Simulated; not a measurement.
# Sr3As3Na3, a composed functional: a self-consistent calculation at fixed positions

Program: an electronic-structure code (development build), plane waves with its own PAW datasets. The cell is strained, with displaced atoms. It was generated, and needn't be a real material.

## Input

Lengths are in Å, energies in eV and positions fractional. Keys for the starting density, mixing and convergence are left out.

```yaml
crystal:
  lattice:
    - [3.931139, 6.724696, 0.096297]
    - [-4.026838, 6.779948, 0.063165]
    - [0.019403, 0.053917, 4.625942]
  atoms:
    - { symbol: Sr, position: [0.58907, 0.410963, 0.471306] }
    - { symbol: Sr, position: [0.378109, 0.01382, 0.483494] }
    - { symbol: Sr, position: [0.986991, 0.581277, 0.487745] }
    - { symbol: As, position: [0.990929, 0.012991, 0.490324] }
    - { symbol: As, position: [0.317132, 0.344112, 0.007123] }
    - { symbol: As, position: [0.685244, 0.651152, 0.005412] }
    - { symbol: Na, position: [0.212222, 0.771285, 0.032366] }
    - { symbol: Na, position: [0.755294, 0.988094, 0.946443] }
    - { symbol: Na, position: [0.020747, 0.190349, 0.009691] }
kpoints:
  mp_grid: { grid: [3, 3, 4], shift: [0.0, 0.5, 0.0] }
magnetization:
  spin_polarized: false
scf:
  occupations: { method: fermi_dirac }
  lower_state_search: "off"
hamiltonian:
  pseudopotentials: { kind: paw }
  xc: { exchange: { slater: 0.66, rpbe: 0.34 }, correlation: pbesol }
basis:
  ecutwfc: 420
```

## Result

- Free energy: -29147.1466 eV per cell, -3238.5718 eV per atom (its zero depends on the PAW datasets)
- Energy extrapolated to zero smearing: -29147.1462 eV per cell
- Valence electrons: 102
- k-points at the start of the run: 19
- Spin: not polarised

Electrons near each atom are the smooth valence density's integral over a sphere (radii in Å: Sr 1.40, As 1.40, Na 1.40). The spheres may overlap, only waves up to 11 Å⁻¹ are summed, and the values aren't ionic charges.

| Atom | Electrons |
|---|---|
| Sr 1 | 8.01 |
| Sr 2 | 8.02 |
| Sr 3 | 8.02 |
| As 4 | 14.08 |
| As 5 | 13.97 |
| As 6 | 13.97 |
| Na 7 | 8.36 |
| Na 8 | 8.35 |
| Na 9 | 8.43 |

Long-wave Fourier components of the smooth valence density, as the integral over the cell of the density times exp(-iG·r), in electrons:

| h k l | d, Å | Re | Im |
|---|---|---|---|
| 0 1 0 | 6.898 | 4.39 | -1.32 |
| 1 0 0 | 6.813 | 8.40 | -0.62 |
| 1 1 0 | 6.750 | 3.56 | -1.11 |
| 0 0 1 | 4.625 | 14.9 | -3.71 |
| 1 -1 0 | 3.979 | 26.3 | -1.28 |
| 1 2 0 | 3.941 | 22.4 | -1.87 |
| 2 1 0 | 3.894 | 21.2 | -2.67 |
| 1 0 1 | 3.861 | -12.5 | -1.22 |
| 1 1 1 | 3.858 | -14.1 | -0.05 |
| 0 1 1 | 3.849 | -10.0 | 4.82 |
| 0 1 -1 | 3.833 | -10.6 | -0.24 |
| 1 0 -1 | 3.793 | -4.89 | -0.92 |
| 1 1 -1 | 3.774 | -8.38 | 4.01 |
| 0 2 0 | 3.449 | 8.63 | -4.59 |

This state isn't known to be the ground state.
